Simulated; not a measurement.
# PrSi2Os2, a composed functional: a self-consistent calculation at fixed positions

Program: an electronic-structure code (development build), plane waves with its own PAW datasets. The cell is a known structure type with other elements put in, then strained and with its atoms displaced. It was generated, and needn't be a real material.

## Input

Lengths are in Å, energies in eV and positions fractional. Keys for the starting density, mixing and convergence are left out.

```yaml
crystal:
  lattice:
    - [-0.101294, 4.126205, 0.003297]
    - [3.992124, -0.101294, 0.121204]
    - [1.804034, 2.008609, -4.898551]
  atoms:
    - { symbol: Pr, position: [0.973097, 0.928314, 0.000295] }
    - { symbol: Si, position: [0.390856, 0.378207, 0.258563] }
    - { symbol: Si, position: [0.621246, 0.64799, 0.73563] }
    - { symbol: Os, position: [0.772957, 0.272981, 0.496761] }
    - { symbol: Os, position: [0.282249, 0.719699, 0.528044] }
kpoints:
  mp_grid: { grid: [5, 5, 4], shift: [0.5, 0.0, 0.5] }
magnetization:
  spin_polarized: false
scf:
  occupations: { method: fermi_dirac }
  lower_state_search: standard
hamiltonian:
  pseudopotentials: { kind: paw }
  xc: { exchange: r2scan, correlation: pbe }
basis:
  ecutwfc: 500
```

## Result

- Free energy: -31017.8577 eV per cell, -6203.5715 eV per atom (its zero depends on the PAW datasets)
- Energy extrapolated to zero smearing: -31017.7222 eV per cell
- Valence electrons: 53
- k-points at the start of the run: 50
- Spin: not polarised

Electrons near each atom are the smooth valence density's integral over a sphere (radii in Å: Pr 1.40, Si 1.40, Os 1.40). The spheres may overlap, only waves up to 11 Å⁻¹ are summed, and the values aren't ionic charges.

| Atom | Electrons |
|---|---|
| Pr 1 | 10.53 |
| Si 2 | 4.23 |
| Si 3 | 4.72 |
| Os 4 | 15.33 |
| Os 5 | 15.45 |

Long-wave Fourier components of the smooth valence density, as the integral over the cell of the density times exp(-iG·r), in electrons:

| h k l | d, Å | Re | Im |
|---|---|---|---|
| 0 0 1 | 4.954 | -16.8 | 2.01 |
| 1 0 0 | 3.811 | 3.90 | 1.53 |
| 1 0 1 | 3.801 | 7.89 | 0.60 |
| 0 1 0 | 3.774 | 0.46 | 3.41 |
| 0 1 1 | 3.623 | 5.46 | 3.19 |
| 1 -1 0 | 2.939 | -10.0 | 2.10 |
| 1 1 1 | 2.796 | -10.7 | 6.60 |
| 0 1 -1 | 2.619 | 9.25 | 2.25 |
| 1 0 -1 | 2.582 | 4.17 | 0.84 |
| 1 -1 1 | 2.574 | 17.9 | -5.21 |
| 1 0 2 | 2.573 | 2.07 | 1.84 |
| 1 -1 -1 | 2.484 | 18.2 | -2.84 |
| 1 1 0 | 2.482 | 17.5 | 0.09 |
| 0 0 2 | 2.477 | 16.7 | -2.27 |

This state isn't known to be the ground state. Spin polarisation was switched off, and a magnetic state may lie much lower.
